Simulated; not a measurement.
# Cd4As6I2, LDA: a self-consistent calculation at fixed positions

Program: an electronic-structure code (development build), plane waves with its own PAW datasets. The cell matches entry 9011252 of the Crystallography Open Database, at 1.004 times its volume per atom.

## Input

Lengths are in Å, energies in eV and positions fractional. Keys for the starting density, mixing and convergence are left out.

```yaml
crystal:
  lattice:
    - [4.22397904, 4.80379977, 0.0]
    - [4.22397904, -4.80379977, 0.0]
    - [1.47168317, 0.0, -7.82609783]
  atoms:
    - { symbol: Cd, position: [0.3895, 0.1007, 0.71] }
    - { symbol: Cd, position: [0.8993, 0.6105, 0.79] }
    - { symbol: Cd, position: [0.6105, 0.8993, 0.29] }
    - { symbol: Cd, position: [0.1007, 0.3895, 0.21] }
    - { symbol: As, position: [0.1715, 0.0771, 0.0307] }
    - { symbol: As, position: [0.9229, 0.8285, 0.4693] }
    - { symbol: As, position: [0.8285, 0.9229, 0.9693] }
    - { symbol: As, position: [0.0771, 0.1715, 0.5307] }
    - { symbol: As, position: [0.7905, 0.2095, 0.75] }
    - { symbol: As, position: [0.2095, 0.7905, 0.25] }
    - { symbol: I, position: [0.3736, 0.6264, 0.75] }
    - { symbol: I, position: [0.6264, 0.3736, 0.25] }
kpoints:
  mp_grid: { grid: [3, 3, 3], shift: [0.0, 0.0, 0.5] }
magnetization:
  spin_polarized: false
scf:
  occupations: { method: fermi_dirac }
  lower_state_search: "off"
hamiltonian:
  pseudopotentials: { kind: paw }
  xc: lda
basis:
  ecutwfc: 420
```

## Result

- Free energy: -75827.2876 eV per cell, -6318.9406 eV per atom (its zero depends on the PAW datasets)
- Energy extrapolated to zero smearing: -75827.2864 eV per cell
- Valence electrons: 204
- k-points at the start of the run: 10
- Spin: not polarised

Electrons near each atom are the smooth valence density's integral over a sphere (radii in Å: Cd 1.40, As 1.40, I 1.40). The spheres may overlap, only waves up to 11 Å⁻¹ are summed, and the values aren't ionic charges.

| Atom | Electrons |
|---|---|
| Cd 1 | 18.75 |
| Cd 2 | 18.75 |
| Cd 3 | 18.75 |
| Cd 4 | 18.75 |
| As 5 | 14.12 |
| As 6 | 14.12 |
| As 7 | 14.12 |
| As 8 | 14.12 |
| As 9 | 14.12 |
| As 10 | 14.12 |
| I 11 | 15.08 |
| I 12 | 15.08 |

Long-wave Fourier components of the smooth valence density, as its integral over the cell times exp(-iG·r), in electrons:

| h k l | d, Å | Re | Im |
|---|---|---|---|
| 0 1 0 | 6.282 | 23.9 | 0.00 |
| 1 0 0 | 6.282 | 23.9 | 0.00 |
| 0 1 1 | 5.272 | 2.23 | 0.00 |
| 1 0 1 | 5.272 | -2.23 | 0.00 |
| 1 -1 0 | 4.804 | 3.06 | 0.00 |
| 0 1 -1 | 4.595 | -8.26 | 0.00 |
| 1 0 -1 | 4.595 | 8.26 | 0.00 |
| 1 1 0 | 4.151 | -14.0 | 0.00 |
| 1 -1 1 | 4.094 | 17.9 | 0.00 |
| 1 -1 -1 | 4.094 | -17.9 | 0.00 |
| 0 0 2 | 3.913 | -59.2 | 0.00 |
| 0 1 2 | 3.552 | 8.59 | 0.00 |
| 1 0 2 | 3.552 | 8.59 | 0.00 |
| 1 1 2 | 3.153 | -10.1 | 0.00 |

This state isn't known to be the ground state.
